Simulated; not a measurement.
# Y2Mo2, r2SCAN: a self-consistent calculation at fixed positions

Program: an electronic-structure code (development build), plane waves with its own PAW datasets. The cell is a slab in vacuum. It was generated, and needn't be a real material.

## Input

Lengths are in Å, energies in eV and positions fractional. Keys for the starting density, mixing and convergence are left out.

```yaml
crystal:
  lattice:
    - [5.704591, 0.0, 0.0]
    - [-0.095716, -3.954635, 0.0]
    - [0.0, 0.0, 19.92510241]
  atoms:
    - { symbol: "Y", position: [0.295913, 0.754485, 0.42659756] }
    - { symbol: "Y", position: [0.834767, 0.258617, 0.4862813] }
    - { symbol: Mo, position: [0.078477, 0.748723, 0.57340244] }
    - { symbol: Mo, position: [0.344553, 0.242993, 0.53542528] }
kpoints:
  mp_grid: { grid: [3, 5, 1], shift: [0.5, 0.0, 0.0] }
magnetization:
  spin_polarized: true
  magnetic_field: -3.17
scf:
  occupations: { method: fermi_dirac }
hamiltonian:
  pseudopotentials: { kind: paw }
  xc: r2scan
efield:
  axis: 3
  dipole_correction: true
basis:
  ecutwfc: 500
```

## Result

- Free energy: -17648.6048 eV per cell, -4412.1512 eV per atom (its zero depends on the PAW datasets)
- Energy extrapolated to zero smearing: -17648.5410 eV per cell
- Valence electrons: 50
- k-points at the start of the run: 8
- Spin: collinear
- Total spin moment of the cell: about 0.0 μB

Electrons near each atom are the smooth valence density's integral over a sphere (radii in Å: Y 1.40, Mo 1.40). The spheres may overlap, only waves up to 11 Å⁻¹ are summed, and the values aren't ionic charges. The spin moments are the program's own, from other spheres that don't overlap.

| Atom | Electrons | Spin moment, μB |
|---|---|---|
| Y 1 | 8.85 | 0.01 |
| Y 2 | 8.89 | 0.02 |
| Mo 3 | 12.55 | 1.04 |
| Mo 4 | 12.62 | -0.98 |

Long-wave Fourier components of the smooth valence density, as its integral over the cell times exp(-iG·r), in electrons:

| h k l | d, Å | Re | Im |
|---|---|---|---|
| 0 0 1 | 19.925 | -46.2 | 3.50 |
| 0 0 2 | 9.963 | 36.0 | -6.45 |
| 0 0 3 | 6.642 | -22.7 | 8.32 |
| 1 0 0 | 5.703 | 5.67 | -16.1 |
| 1 0 1 | 5.483 | -3.26 | 17.9 |
| 1 0 -1 | 5.483 | -6.62 | 10.7 |
| 0 0 4 | 4.981 | 9.80 | -8.81 |
| 1 0 2 | 4.949 | -0.28 | -15.5 |
| 1 0 -2 | 4.949 | 6.31 | -3.52 |
| 1 0 3 | 4.327 | 4.23 | 9.62 |
| 1 0 -3 | 4.327 | -5.32 | -3.24 |
| 0 0 5 | 3.985 | 0.21 | 8.01 |
| 0 1 0 | 3.955 | 0.19 | -0.14 |
| 0 1 1 | 3.879 | 0.04 | 1.51 |

This state isn't known to be the ground state.
